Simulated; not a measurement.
# CsSm2Mn2Se6, a composed functional: a self-consistent calculation at fixed positions

Program: an electronic-structure code (development build), plane waves with its own PAW datasets. The cell is a crystal's, with a point defect. It was generated, and needn't be a real material.

## Input

Lengths are in Å, energies in eV and positions fractional. Keys for the starting density, mixing and convergence are left out.

```yaml
crystal:
  lattice:
    - [4.251784, 0.097228, -0.042625]
    - [1.946632, -7.871485, -0.226471]
    - [0.112249, -0.293037, -11.022598]
  atoms:
    - { symbol: Cs, position: [0.254426, 0.47959, 0.248773] }
    - { symbol: Sm, position: [0.999302, 0.998725, 0.999326] }
    - { symbol: Sm, position: [0.006079, 0.991054, 0.493363] }
    - { symbol: Mn, position: [0.447297, 0.077615, 0.749947] }
    - { symbol: Mn, position: [0.535229, 0.921176, 0.248026] }
    - { symbol: Se, position: [0.370948, 0.243356, 0.944322] }
    - { symbol: Se, position: [0.619679, 0.752671, 0.443453] }
    - { symbol: Se, position: [0.616209, 0.759164, 0.056339] }
    - { symbol: Se, position: [0.378954, 0.232956, 0.558511] }
    - { symbol: Se, position: [0.058739, 0.891182, 0.747592] }
    - { symbol: Se, position: [0.93336, 0.110282, 0.246693] }
kpoints:
  mp_grid: { grid: [4, 3, 2], shift: [0.0, 0.0, 0.5] }
magnetization:
  spin_polarized: false
scf:
  occupations: { method: fermi_dirac, width: 0.0166 }
  lower_state_search: standard
hamiltonian:
  pseudopotentials: { kind: paw }
  xc: { exchange: r2scan, correlation: pbe }
basis:
  ecutwfc: 500
```

## Result

- Free energy: -62872.9525 eV per cell, -5715.7230 eV per atom (its zero depends on the PAW datasets)
- Energy extrapolated to zero smearing: -62872.9491 eV per cell
- Valence electrons: 167
- k-points at the start of the run: 12
- Spin: not polarised

Electrons near each atom are the smooth valence density's integral over a sphere (radii in Å: Cs 1.40, Sm 1.40, Mn 1.40, Se 1.40). The spheres may overlap, only waves up to 11 Å⁻¹ are summed, and the values aren't ionic charges.

| Atom | Electrons |
|---|---|
| Cs 1 | 6.71 |
| Sm 2 | 13.63 |
| Sm 3 | 13.64 |
| Mn 4 | 14.18 |
| Mn 5 | 14.19 |
| Se 6 | 15.04 |
| Se 7 | 15.09 |
| Se 8 | 15.09 |
| Se 9 | 15.07 |
| Se 10 | 15.07 |
| Se 11 | 15.14 |

Long-wave Fourier components of the smooth valence density, as its integral over the cell times exp(-iG·r), in electrons:

| h k l | d, Å | Re | Im |
|---|---|---|---|
| 0 0 1 | 11.009 | 0.46 | -8.47 |
| 0 1 0 | 7.905 | 72.3 | 0.03 |
| 0 1 1 | 6.590 | 13.8 | 5.59 |
| 0 1 -1 | 6.266 | -13.9 | -7.60 |
| 0 0 2 | 5.505 | 7.67 | -0.62 |
| 0 1 2 | 4.634 | -12.0 | 0.79 |
| 0 1 -2 | 4.409 | -11.4 | 2.40 |
| 1 0 0 | 4.151 | -14.8 | -6.70 |
| 1 1 0 | 4.056 | -15.0 | 2.56 |
| 0 2 0 | 3.953 | -6.19 | 0.64 |
| 1 0 1 | 3.893 | 23.8 | 0.53 |
| 1 0 -1 | 3.874 | -23.6 | -0.60 |
| 1 1 1 | 3.849 | -19.9 | -0.76 |
| 0 2 1 | 3.785 | -2.04 | -2.99 |

This state isn't known to be the ground state.
